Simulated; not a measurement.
# Ni2Ga2Ho, PBE: a self-consistent calculation at fixed positions

Program: an electronic-structure code (development build), plane waves with its own PAW datasets. The cell is disordered. It was generated, and needn't be a real material.

## Input

Lengths are in Å, energies in eV and positions fractional. Keys for the starting density, mixing and convergence are left out.

```yaml
crystal:
  lattice:
    - [4.89623, -0.155185, 0.326315]
    - [-0.314847, 4.589231, -0.783064]
    - [0.256296, 0.501834, 3.881331]
  atoms:
    - { symbol: Ni, position: [0.852188, 0.674464, 0.697179] }
    - { symbol: Ni, position: [0.076478, 0.446273, 0.108297] }
    - { symbol: Ga, position: [0.006507, 0.943308, 0.192226] }
    - { symbol: Ga, position: [0.463675, 0.675096, 0.376368] }
    - { symbol: Ho, position: [0.55425, 0.150519, 0.931932] }
kpoints:
  mp_grid: { grid: [4, 4, 5], shift: [0.0, 0.5, 0.5] }
magnetization:
  spin_polarized: false
scf:
  occupations: { method: fermi_dirac }
  lower_state_search: "off"
hamiltonian:
  pseudopotentials: { kind: paw }
  xc: pbe
basis:
  ecutwfc: 420
```

## Result

- Free energy: -30563.2526 eV per cell, -6112.6505 eV per atom (its zero depends on the PAW datasets)
- Energy extrapolated to zero smearing: -30562.8847 eV per cell
- Valence electrons: 83
- k-points at the start of the run: 40
- Spin: not polarised

Electrons near each atom are the smooth valence density's integral over a sphere (radii in Å: Ni 1.38, Ga 1.40, Ho 1.40). The spheres may overlap, only waves up to 11 Å⁻¹ are summed, and the values aren't ionic charges.

| Atom | Electrons |
|---|---|
| Ni 1 | 17.72 |
| Ni 2 | 17.69 |
| Ga 3 | 12.31 |
| Ga 4 | 12.07 |
| Ho 5 | 19.02 |

Long-wave Fourier components of the smooth valence density, as its integral over the cell times exp(-iG·r), in electrons:

| h k l | d, Å | Re | Im |
|---|---|---|---|
| 1 0 0 | 4.843 | 7.87 | 8.24 |
| 0 1 0 | 4.636 | -6.99 | 8.61 |
| 0 0 1 | 3.888 | 17.5 | -5.49 |
| 1 -1 0 | 3.539 | -4.39 | -5.14 |
| 1 0 1 | 3.232 | -14.0 | -10.8 |
| 1 1 0 | 3.186 | -16.7 | 13.6 |
| 0 1 -1 | 3.026 | 6.42 | -22.6 |
| 0 1 1 | 2.934 | 3.97 | -21.4 |
| 1 0 -1 | 2.865 | 22.1 | 4.28 |
| 1 -1 1 | 2.779 | 5.82 | -4.82 |
| 1 1 1 | 2.540 | -17.2 | 0.35 |
| 1 -1 -1 | 2.481 | -37.1 | -0.35 |
| 2 0 0 | 2.421 | 27.4 | -2.74 |
| 1 1 -1 | 2.396 | -1.89 | 31.4 |

This state isn't known to be the ground state.
